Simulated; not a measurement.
# Ti2O8Mn4, r2SCAN: a self-consistent calculation at fixed positions

Program: an electronic-structure code (development build), plane waves with its own PAW datasets. The cell is a known structure type with other elements put in, at an estimated volume. It was generated, and needn't be a real material.

## Input

Lengths are in Å, energies in eV and positions fractional. Keys for the starting density, mixing and convergence are left out.

```yaml
crystal:
  lattice:
    - [0.0, 5.96085131, 0.0]
    - [5.96085131, 0.0, 0.0]
    - [2.98042616, 2.98042616, -4.39819798]
  atoms:
    - { symbol: Ti, position: [0.0, 0.0, 0.0] }
    - { symbol: Ti, position: [0.75, 0.25, 0.5] }
    - { symbol: O, position: [0.631, 0.392, 0.216] }
    - { symbol: O, position: [0.142, 0.403, 0.716] }
    - { symbol: O, position: [0.153, 0.392, 0.216] }
    - { symbol: O, position: [0.142, 0.881, 0.716] }
    - { symbol: O, position: [0.119, 0.858, 0.284] }
    - { symbol: O, position: [0.608, 0.369, 0.784] }
    - { symbol: O, position: [0.597, 0.858, 0.284] }
    - { symbol: O, position: [0.608, 0.847, 0.784] }
    - { symbol: Mn, position: [0.875, 0.625, 0.75] }
    - { symbol: Mn, position: [0.375, 0.625, 0.25] }
    - { symbol: Mn, position: [0.375, 0.625, 0.75] }
    - { symbol: Mn, position: [0.375, 0.125, 0.25] }
kpoints:
  mp_grid: { grid: [4, 4, 4], shift: [0.0, 0.0, 0.5] }
magnetization:
  spin_polarized: false
scf:
  occupations: { method: fermi_dirac }
  lower_state_search: "off"
hamiltonian:
  pseudopotentials: { kind: paw }
  xc: r2scan
basis:
  ecutwfc: 500
```

## Result

- Free energy: -25177.0112 eV per cell, -1798.3579 eV per atom (its zero depends on the PAW datasets)
- Energy extrapolated to zero smearing: -25176.6818 eV per cell
- Valence electrons: 132
- k-points at the start of the run: 11
- Spin: not polarised

Electrons near each atom are the smooth valence density's integral over a sphere (radii in Å: Ti 1.40, O 0.95, Mn 1.40). The spheres may overlap, only waves up to 11 Å⁻¹ are summed, and the values aren't ionic charges.

| Atom | Electrons |
|---|---|
| Ti 1 | 11.17 |
| Ti 2 | 11.17 |
| O 3 | 5.72 |
| O 4 | 5.72 |
| O 5 | 5.72 |
| O 6 | 5.72 |
| O 7 | 5.72 |
| O 8 | 5.72 |
| O 9 | 5.72 |
| O 10 | 5.72 |
| Mn 11 | 14.80 |
| Mn 12 | 14.80 |
| Mn 13 | 14.80 |
| Mn 14 | 14.80 |

Long-wave Fourier components of the smooth valence density, as its integral over the cell times exp(-iG·r), in electrons:

| h k l | d, Å | Re | Im |
|---|---|---|---|
| 0 1 0 | 4.935 | -11.3 | 11.3 |
| 1 0 0 | 4.935 | -11.3 | -11.3 |
| 0 1 1 | 4.935 | -11.3 | -11.3 |
| 1 0 1 | 4.935 | -11.3 | 11.3 |
| 1 1 0 | 3.043 | 14.9 | 0.00 |
| 1 -1 1 | 3.043 | 14.9 | 0.00 |
| 1 -1 -1 | 3.043 | 14.9 | 0.00 |
| 1 1 2 | 3.043 | 14.9 | 0.00 |
| 0 2 1 | 2.980 | 14.4 | 0.00 |
| 2 0 1 | 2.980 | 14.4 | 0.00 |
| 0 1 -1 | 2.631 | 17.1 | 17.1 |
| 1 0 -1 | 2.631 | 17.1 | -17.1 |
| 0 1 2 | 2.631 | 17.1 | -17.1 |
| 1 0 2 | 2.631 | 17.1 | 17.1 |

This state isn't known to be the ground state.
